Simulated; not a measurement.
# Y, r2SCAN: a self-consistent calculation at fixed positions

Program: an electronic-structure code (development build), plane waves with its own PAW datasets. The system is an isolated atom, molecule or cluster in a periodic box.

## Input

Lengths are in Å, energies in eV and positions fractional. Keys for the starting density, mixing and convergence are left out.

```yaml
crystal:
  lattice:
    - [10.767786, 0.0, 0.0]
    - [0.0, 10.767786, 0.0]
    - [0.0, 0.0, 10.767786]
  atoms:
    - { symbol: "Y", position: [0.5, 0.5, 0.5], spin: 1.0 }
kpoints:
  mp_grid: { grid: [1, 1, 1], shift: [0.0, 0.0, 0.0] }
magnetization:
  spin_polarized: true
scf:
  occupations: { method: fermi_dirac }
hamiltonian:
  pseudopotentials: { kind: paw }
  xc: r2scan
basis:
  ecutwfc: 500
```

## Result

- Free energy: -3855.6408 eV per cell, -3855.6408 eV per atom (its zero depends on the PAW datasets)
- Energy extrapolated to zero smearing: -3855.6388 eV per cell
- Valence electrons: 11
- k-points at the start of the run: 1 (the crystal's symmetry wasn't imposed)
- Spin: collinear
- Total spin moment of the cell: about 1.0 μB

Electrons near each atom are the smooth valence density's integral over a sphere (radii in Å: Y 1.40). The spheres may overlap, only waves up to 11 Å⁻¹ are summed, and the values aren't ionic charges. The spin moments are the program's own, from other spheres that don't overlap.

| Atom | Electrons | Spin moment, μB |
|---|---|---|
| Y 1 | 8.75 | 1.00 |

Long-wave Fourier components of the smooth valence density, as its integral over the cell times exp(-iG·r), in electrons:

| h k l | d, Å | Re | Im |
|---|---|---|---|
| 0 0 1 | 10.768 | -10.1 | 0.00 |
| 0 1 0 | 10.768 | -10.1 | 0.00 |
| 1 0 0 | 10.768 | -10.1 | 0.00 |
| 0 1 1 | 7.614 | 9.36 | 0.00 |
| 0 1 -1 | 7.614 | 9.36 | 0.00 |
| 1 0 1 | 7.614 | 9.34 | 0.00 |
| 1 0 -1 | 7.614 | 9.34 | 0.00 |
| 1 1 0 | 7.614 | 9.36 | 0.00 |
| 1 -1 0 | 7.614 | 9.36 | 0.00 |
| 1 1 1 | 6.217 | -8.70 | 0.00 |
| 1 1 -1 | 6.217 | -8.70 | 0.00 |
| 1 -1 1 | 6.217 | -8.70 | 0.00 |
| 1 -1 -1 | 6.217 | -8.70 | 0.00 |
| 0 0 2 | 5.384 | 8.20 | 0.00 |

This state isn't known to be the ground state.
